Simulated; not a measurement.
# Mo2Mn2Be2, a composed functional: a self-consistent calculation at fixed positions

Program: an electronic-structure code (development build), plane waves with its own PAW datasets. The cell is a known structure type with other elements put in, at an estimated volume. It was generated, and needn't be a real material.

## Input

Lengths are in Å, energies in eV and positions fractional. Keys for the starting density, mixing and convergence are left out.

```yaml
crystal:
  lattice:
    - [3.720194, 0.0, 0.0]
    - [0.0, 3.720194, 0.0]
    - [0.0, 0.0, 6.259584]
  atoms:
    - { symbol: Mo, position: [0.0, 0.5, 0.213], spin: 2.0 }
    - { symbol: Mo, position: [0.5, 0.0, 0.787], spin: 2.0 }
    - { symbol: Mn, position: [0.0, 0.0, 0.0], spin: 4.5 }
    - { symbol: Mn, position: [0.5, 0.5, 0.0], spin: 4.5 }
    - { symbol: Be, position: [0.0, 0.5, 0.64], spin: 0.0 }
    - { symbol: Be, position: [0.5, 0.0, 0.36], spin: 0.0 }
kpoints:
  mp_grid: { grid: [5, 5, 3], shift: [0, 0, 0] }
magnetization:
  spin_polarized: true
scf:
  occupations: { method: methfessel_paxton, width: 0.1076 }
hamiltonian:
  pseudopotentials: { kind: paw }
  xc:
    exchange: hjs_pbesol
    correlation: pbesol
    exx: { coeff: 0.316, omega: 0.214 }
basis:
  ecutwfc: 420
```

## Result

- Free energy: -17772.5926 eV per cell, -2962.0988 eV per atom (its zero depends on the PAW datasets)
- Energy extrapolated to zero smearing: -17772.5928 eV per cell
- Valence electrons: 62
- k-points at the start of the run: 12
- Spin: collinear
- Total spin moment of the cell: about 1.8 μB

Electrons near each atom are the smooth valence density's integral over a sphere (radii in Å: Mo 1.40, Mn 1.40, Be 1.31). The spheres may overlap, only waves up to 11 Å⁻¹ are summed, and the values aren't ionic charges. The spin moments are the program's own, from other spheres that don't overlap.

| Atom | Electrons | Spin moment, μB |
|---|---|---|
| Mo 1 | 13.11 | -1.18 |
| Mo 2 | 13.11 | -1.18 |
| Mn 3 | 15.59 | 2.40 |
| Mn 4 | 15.59 | 2.40 |
| Be 5 | 1.50 | 0.03 |
| Be 6 | 1.50 | 0.03 |

Long-wave Fourier components of the smooth valence density, as its integral over the cell times exp(-iG·r), in electrons:

| h k l | d, Å | Re | Im |
|---|---|---|---|
| 0 0 1 | 6.260 | 31.0 | 0.00 |
| 0 1 1 | 3.198 | 0.00 | 15.0 |
| 0 1 -1 | 3.198 | 0.00 | -15.0 |
| 1 0 1 | 3.198 | 0.00 | -15.0 |
| 1 0 -1 | 3.198 | 0.00 | 15.0 |
| 0 0 2 | 3.130 | 6.94 | 0.00 |
| 1 1 0 | 2.631 | 5.30 | 0.00 |
| 1 -1 0 | 2.631 | 5.30 | 0.00 |
| 1 1 1 | 2.425 | 15.2 | 0.00 |
| 1 1 -1 | 2.425 | 15.2 | 0.00 |
| 1 -1 1 | 2.425 | 15.2 | 0.00 |
| 1 -1 -1 | 2.425 | 15.2 | 0.00 |
| 0 1 2 | 2.395 | 0.00 | 5.73 |
| 0 1 -2 | 2.395 | 0.00 | -5.73 |

This state isn't known to be the ground state.
